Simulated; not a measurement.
# CoCa7S8, LDA: a self-consistent calculation at fixed positions

Program: an electronic-structure code (development build), plane waves with its own PAW datasets. The cell is a crystal's, with a point defect. It was generated, and needn't be a real material.

## Input

Lengths are in Å, energies in eV and positions fractional. Keys for the starting density, mixing and convergence are left out.

```yaml
crystal:
  lattice:
    - [0.0, 5.64884104, 5.64884104]
    - [5.64884104, 0.0, 5.64884104]
    - [5.64884104, 5.64884104, 0.0]
  atoms:
    - { symbol: Co, position: [0.0, 0.0, 0.0], spin: 4.0 }
    - { symbol: Ca, position: [0.0, 0.0, 0.5] }
    - { symbol: Ca, position: [0.0, 0.5, 0.0] }
    - { symbol: Ca, position: [0.0, 0.5, 0.5] }
    - { symbol: Ca, position: [0.5, 0.0, 0.0] }
    - { symbol: Ca, position: [0.5, 0.0, 0.5] }
    - { symbol: Ca, position: [0.5, 0.5, 0.0] }
    - { symbol: Ca, position: [0.5, 0.5, 0.5] }
    - { symbol: S, position: [0.25, 0.25, 0.25] }
    - { symbol: S, position: [0.246775643, 0.246775643, 0.753224357] }
    - { symbol: S, position: [0.246775643, 0.753224357, 0.246775643] }
    - { symbol: S, position: [0.246775643, 0.753224357, 0.753224357] }
    - { symbol: S, position: [0.753224357, 0.246775643, 0.246775643] }
    - { symbol: S, position: [0.753224357, 0.246775643, 0.753224357] }
    - { symbol: S, position: [0.753224357, 0.753224357, 0.246775643] }
    - { symbol: S, position: [0.75, 0.75, 0.75] }
kpoints:
  mp_grid: { grid: [3, 3, 3], shift: [0.0, 0.0, 0.0] }
magnetization:
  spin_polarized: true
scf:
  occupations: { method: gaussian, width: 0.0213 }
hamiltonian:
  pseudopotentials: { kind: paw }
  xc: lda
basis:
  ecutwfc: 420
total_charge: 1
```

## Result

- Free energy: -24462.7697 eV per cell, -1528.9231 eV per atom (its zero depends on the PAW datasets)
- Energy extrapolated to zero smearing: -24462.7682 eV per cell
- Valence electrons: 134
- k-points at the start of the run: 4
- Spin: collinear
- Total spin moment of the cell: about 3.8 μB

Electrons near each atom are the smooth valence density's integral over a sphere (radii in Å: Co 1.39, Ca 1.40, S 1.32). The spheres may overlap, only waves up to 11 Å⁻¹ are summed, and the values aren't ionic charges. The spin moments are the program's own, from other spheres that don't overlap.

| Atom | Electrons | Spin moment, μB |
|---|---|---|
| Co 1 | 15.66 | 2.58 |
| Ca 2 | 8.47 | 0.00 |
| Ca 3 | 8.47 | 0.00 |
| Ca 4 | 8.47 | 0.00 |
| Ca 5 | 8.47 | 0.00 |
| Ca 6 | 8.47 | 0.00 |
| Ca 7 | 8.47 | 0.00 |
| Ca 8 | 8.43 | 0.03 |
| S 9 | 5.33 | 0.03 |
| S 10 | 5.27 | 0.14 |
| S 11 | 5.27 | 0.14 |
| S 12 | 5.27 | 0.14 |
| S 13 | 5.27 | 0.14 |
| S 14 | 5.27 | 0.14 |
| S 15 | 5.27 | 0.14 |
| S 16 | 5.33 | 0.03 |

Long-wave Fourier components of the smooth valence density, as its integral over the cell times exp(-iG·r), in electrons:

| h k l | d, Å | Re | Im |
|---|---|---|---|
| 0 0 1 | 6.523 | 7.82 | 0.00 |
| 0 1 0 | 6.523 | 7.82 | 0.00 |
| 1 0 0 | 6.523 | 7.82 | 0.00 |
| 1 1 1 | 6.523 | 7.82 | 0.00 |
| 0 1 1 | 5.649 | 7.06 | 0.00 |
| 1 0 1 | 5.649 | 7.06 | 0.00 |
| 1 1 0 | 5.649 | 7.06 | 0.00 |
| 0 1 -1 | 3.994 | 7.10 | 0.00 |
| 1 0 -1 | 3.994 | 7.10 | 0.00 |
| 1 1 2 | 3.994 | 7.10 | 0.00 |
| 1 2 1 | 3.994 | 7.10 | 0.00 |
| 1 -1 0 | 3.994 | 7.10 | 0.00 |
| 2 1 1 | 3.994 | 7.10 | 0.00 |
| 0 1 2 | 3.406 | 6.84 | 0.00 |

This state isn't known to be the ground state.
